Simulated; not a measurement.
# MnNi, PBEsol: a self-consistent calculation at fixed positions

Program: an electronic-structure code (development build), plane waves with its own PAW datasets. The cell is a known structure type with other elements put in, at an estimated volume. It was generated, and needn't be a real material.

## Input

Lengths are in Å, energies in eV and positions fractional. Keys for the starting density, mixing and convergence are left out.

```yaml
crystal:
  lattice:
    - [2.99415556, 0.0, 0.0]
    - [0.0, 2.99415556, 0.0]
    - [0.0, 0.0, 2.99415556]
  atoms:
    - { symbol: Mn, position: [0.0, 0.0, 0.0], spin: 3.28, spin_axis: [0.0, 0.0, 1.0] }
    - { symbol: Ni, position: [0.5, 0.5, 0.5], spin: 1.46, spin_axis: [0.86603, 0.0, -0.5] }
kpoints:
  mp_grid: { grid: [6, 6, 6], shift: [0.0, 0.0, 0.0] }
magnetization:
  noncollinear: true
  spin_orbit: false
scf:
  occupations: { method: fermi_dirac, width: 0.0425 }
hamiltonian:
  pseudopotentials: { kind: paw }
  xc: pbesol
basis:
  ecutwfc: 420
```

## Result

The moments were held by a constraint that the input above leaves out: spin_locking {"lock_directions": true}.

- Free energy: -9673.2151 eV per cell, -4836.6075 eV per atom (its zero depends on the PAW datasets)
- Energy extrapolated to zero smearing: -9673.2088 eV per cell
- Valence electrons: 33
- k-points at the start of the run: 20
- Spin: spinor wavefunctions
- Total spin moment of the cell: about (0.0, 0.0, 3.9) μB

Electrons near each atom are the smooth valence density's integral over a sphere (radii in Å: Mn 1.40, Ni 1.38). The spheres may overlap, only waves up to 11 Å⁻¹ are summed, and the values aren't ionic charges. The spin moments are the program's own, under a smooth weight round each atom that overlaps its neighbours', so an atom can show some of a neighbour's spin and they needn't add up to the total.

| Atom | Electrons | Spin moment (x, y, z), μB |
|---|---|---|
| Mn 1 | 14.38 | 0.00, 0.00, 3.53 |
| Ni 2 | 17.71 | 0.00, 0.00, 0.10 |

Long-wave Fourier components of the smooth valence density, as its integral over the cell times exp(-iG·r), in electrons:

| h k l | d, Å | Re | Im |
|---|---|---|---|
| 0 0 1 | 2.994 | -3.27 | 0.00 |
| 0 1 0 | 2.994 | -3.27 | 0.00 |
| 1 0 0 | 2.994 | -3.27 | 0.00 |
| 0 1 1 | 2.117 | 18.8 | 0.00 |
| 0 1 -1 | 2.117 | 18.8 | 0.00 |
| 1 0 1 | 2.117 | 18.8 | 0.00 |
| 1 0 -1 | 2.117 | 18.8 | 0.00 |
| 1 1 0 | 2.117 | 18.8 | 0.00 |
| 1 -1 0 | 2.117 | 18.8 | 0.00 |
| 1 1 1 | 1.729 | -2.74 | 0.00 |
| 1 1 -1 | 1.729 | -2.74 | 0.00 |
| 1 -1 1 | 1.729 | -2.74 | 0.00 |
| 1 -1 -1 | 1.729 | -2.74 | 0.00 |
| 0 0 2 | 1.497 | 13.0 | 0.00 |
